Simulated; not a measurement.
# Ho2C3, a composed functional: a self-consistent calculation at fixed positions

Program: an electronic-structure code (development build), plane waves with its own PAW datasets. The cell is a crystal's, with a point defect. It was generated, and needn't be a real material.

## Input

Lengths are in Å, energies in eV and positions fractional. Keys for the starting density, mixing and convergence are left out.

```yaml
crystal:
  lattice:
    - [-1.706071, 1.813401, 3.018711]
    - [3.563799, -0.068617, 0.130505]
    - [1.568837, 5.154973, -2.931028]
  atoms:
    - { symbol: Ho, position: [0.994145, 0.013559, 0.993213] }
    - { symbol: Ho, position: [0.486655, 0.979639, 0.50806] }
    - { symbol: C, position: [0.595302, 0.393857, 0.800942] }
    - { symbol: C, position: [0.406246, 0.615269, 0.191493] }
    - { symbol: C, position: [0.905534, 0.610564, 0.705008] }
kpoints:
  mp_grid: { grid: [5, 6, 3], shift: [0.0, 0.0, 0.0] }
magnetization:
  spin_polarized: false
scf:
  occupations: { method: tetrahedron }
  lower_state_search: "off"
hamiltonian:
  pseudopotentials: { kind: paw }
  xc: { exchange: b88, correlation: pbe }
basis:
  ecutwfc: 420
```

## Result

- Free energy: -23450.6623 eV per cell, -4690.1325 eV per atom (its zero depends on the PAW datasets)
- Valence electrons: 54
- k-points at the start of the run: 46
- Spin: not polarised

Electrons near each atom are the smooth valence density's integral over a sphere (radii in Å: Ho 1.40, C 1.06). The spheres may overlap, only waves up to 11 Å⁻¹ are summed, and the values aren't ionic charges.

| Atom | Electrons |
|---|---|
| Ho 1 | 19.09 |
| Ho 2 | 19.03 |
| C 3 | 4.37 |
| C 4 | 3.43 |
| C 5 | 4.41 |

Long-wave Fourier components of the smooth valence density, as its integral over the cell times exp(-iG·r), in electrons:

| h k l | d, Å | Re | Im |
|---|---|---|---|
| 0 0 1 | 5.981 | 1.46 | 5.10 |
| 1 0 0 | 3.558 | -2.34 | 0.72 |
| 0 1 0 | 3.175 | 22.2 | 2.37 |
| 0 1 1 | 3.075 | 0.77 | -3.93 |
| 1 -1 0 | 3.072 | 0.57 | -0.09 |
| 1 0 1 | 3.060 | 21.7 | 3.05 |
| 1 0 -1 | 3.055 | 29.1 | -0.67 |
| 0 0 2 | 2.990 | 21.3 | -1.68 |
| 1 -1 -1 | 2.979 | 21.1 | 2.44 |
| 0 1 -1 | 2.595 | -1.60 | -2.50 |
| 1 -1 1 | 2.539 | 29.5 | 1.03 |
| 0 1 2 | 2.439 | 28.5 | 0.13 |
| 1 -1 -2 | 2.388 | -1.47 | 1.01 |
| 1 0 2 | 2.291 | 0.15 | -0.09 |

This state isn't known to be the ground state.
